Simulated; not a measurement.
# Yb3H6, a composed functional: a self-consistent calculation at fixed positions

Program: an electronic-structure code (development build), plane waves with its own PAW datasets. The cell is a slab in vacuum. It was generated, and needn't be a real material.

## Input

Lengths are in Å, energies in eV and positions fractional. Keys for the starting density, mixing and convergence are left out.

```yaml
crystal:
  lattice:
    - [3.690137, 0.0, 0.0]
    - [1.843105, -3.196136, 0.0]
    - [0.0, 0.0, 24.48619504]
  atoms:
    - { symbol: Yb, position: [0.178597, 0.163882, 0.37728882] }
    - { symbol: Yb, position: [0.483881, 0.493826, 0.49842532] }
    - { symbol: Yb, position: [0.820413, 0.830296, 0.62272706] }
    - { symbol: H, position: [0.49157, 0.497344, 0.40694219] }
    - { symbol: H, position: [0.807412, 0.823524, 0.52820043] }
    - { symbol: H, position: [0.146033, 0.165942, 0.65286563] }
    - { symbol: H, position: [0.838941, 0.828985, 0.34713438] }
    - { symbol: H, position: [0.160569, 0.164842, 0.47076302] }
    - { symbol: H, position: [0.472767, 0.516199, 0.5911285] }
kpoints:
  mp_grid: { grid: [6, 6, 1], shift: [0.0, 0.0, 0.0] }
magnetization:
  spin_polarized: false
scf:
  occupations: { method: fermi_dirac }
  lower_state_search: standard
hamiltonian:
  pseudopotentials: { kind: paw }
  xc: { exchange: r2scan, correlation: pbesol }
efield:
  axis: 3
  dipole_correction: true
basis:
  ecutwfc: 500
```

## Result

- Free energy: -41554.9529 eV per cell, -4617.2170 eV per atom (its zero depends on the PAW datasets)
- Energy extrapolated to zero smearing: -41554.7964 eV per cell
- Valence electrons: 78
- k-points at the start of the run: 20
- Spin: not polarised

Electrons near each atom are the smooth valence density's integral over a sphere (radii in Å: Yb 1.40, H 0.66). The spheres may overlap, only waves up to 11 Å⁻¹ are summed, and the values aren't ionic charges.

| Atom | Electrons |
|---|---|
| Yb 1 | 22.04 |
| Yb 2 | 22.07 |
| Yb 3 | 22.03 |
| H 4 | 0.71 |
| H 5 | 0.70 |
| H 6 | 0.68 |
| H 7 | 0.68 |
| H 8 | 0.71 |
| H 9 | 0.70 |

Long-wave Fourier components of the smooth valence density, as its integral over the cell times exp(-iG·r), in electrons:

| h k l | d, Å | Re | Im |
|---|---|---|---|
| 0 0 1 | 24.486 | -62.8 | -0.25 |
| 0 0 2 | 12.243 | 26.6 | 0.48 |
| 0 0 3 | 8.162 | 8.41 | -0.68 |
| 0 0 4 | 6.122 | -22.8 | 0.84 |
| 0 0 5 | 4.897 | 11.0 | -0.98 |
| 0 0 6 | 4.081 | 16.4 | 1.09 |
| 0 0 7 | 3.498 | -41.5 | -1.20 |
| 1 0 0 | 3.197 | -2.21 | -1.74 |
| 0 1 0 | 3.196 | -0.04 | -0.23 |
| 1 1 0 | 3.195 | -2.46 | 1.91 |
| 1 0 1 | 3.170 | -13.8 | 1.89 |
| 1 0 -1 | 3.170 | 26.8 | 1.60 |
| 0 1 1 | 3.169 | -14.6 | 0.15 |
| 0 1 -1 | 3.169 | 24.5 | 0.52 |

This state isn't known to be the ground state.
